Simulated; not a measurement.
# Ce3S4B2, r2SCAN: a self-consistent calculation at fixed positions

Program: an electronic-structure code (development build), plane waves with its own PAW datasets. The cell is a known structure type with other elements put in, then strained and with its atoms displaced. It was generated, and needn't be a real material.

## Input

Lengths are in Å, energies in eV and positions fractional. Keys for the starting density, mixing and convergence are left out.

```yaml
crystal:
  lattice:
    - [0.02772, 6.972549, -0.015159]
    - [3.93818, 0.015647, 0.004304]
    - [1.976483, 3.506954, -5.972441]
  atoms:
    - { symbol: Ce, position: [0.317727, 0.783781, 0.375661] }
    - { symbol: Ce, position: [0.710573, 0.187505, 0.602416] }
    - { symbol: S, position: [0.649468, 0.400508, 0.234918] }
    - { symbol: S, position: [0.129735, 0.36918, 0.246067] }
    - { symbol: S, position: [0.377071, 0.617469, 0.744598] }
    - { symbol: S, position: [0.868157, 0.593654, 0.746576] }
    - { symbol: Ce, position: [0.000327, 0.021344, 0.021016] }
    - { symbol: B, position: [0.643713, 0.553131, 0.993183] }
    - { symbol: B, position: [0.355534, 0.518995, 0.99425] }
kpoints:
  mp_grid: { grid: [3, 5, 3], shift: [0.0, 0.5, 0.0] }
magnetization:
  spin_polarized: false
scf:
  occupations: { method: gaussian, width: 0.0276 }
  lower_state_search: standard
hamiltonian:
  pseudopotentials: { kind: paw }
  xc: r2scan
basis:
  ecutwfc: 500
```

## Result

- Free energy: -23714.3431 eV per cell, -2634.9270 eV per atom (its zero depends on the PAW datasets)
- Energy extrapolated to zero smearing: -23714.3406 eV per cell
- Valence electrons: 66
- k-points at the start of the run: 23
- Spin: not polarised

Electrons near each atom are the smooth valence density's integral over a sphere (radii in Å: Ce 1.40, S 1.32, B 1.15). The spheres may overlap, only waves up to 11 Å⁻¹ are summed, and the values aren't ionic charges.

| Atom | Electrons |
|---|---|
| Ce 1 | 9.44 |
| Ce 2 | 9.48 |
| S 3 | 5.90 |
| S 4 | 5.98 |
| S 5 | 5.89 |
| S 6 | 5.93 |
| Ce 7 | 9.36 |
| B 8 | 3.63 |
| B 9 | 3.71 |

Long-wave Fourier components of the smooth valence density, as its integral over the cell times exp(-iG·r), in electrons:

| h k l | d, Å | Re | Im |
|---|---|---|---|
| 1 0 1 | 6.032 | -0.74 | -1.60 |
| 1 0 0 | 6.009 | 0.32 | 1.13 |
| 0 0 1 | 5.967 | 0.45 | -1.97 |
| 0 1 0 | 3.742 | -4.52 | 0.01 |
| 0 1 1 | 3.737 | -1.81 | -0.89 |
| 2 0 1 | 3.486 | 3.35 | -1.68 |
| 1 0 2 | 3.462 | 13.4 | -1.22 |
| 1 0 -1 | 3.449 | 12.9 | -0.08 |
| 1 1 1 | 3.441 | -4.18 | -2.47 |
| 1 -1 0 | 3.417 | -3.19 | 3.32 |
| 2 0 2 | 3.016 | -1.98 | -1.03 |
| 2 0 0 | 3.004 | -4.19 | 1.41 |
| 0 0 2 | 2.983 | -1.96 | -1.73 |
| 1 1 2 | 2.981 | 11.7 | -0.19 |

This state isn't known to be the ground state.
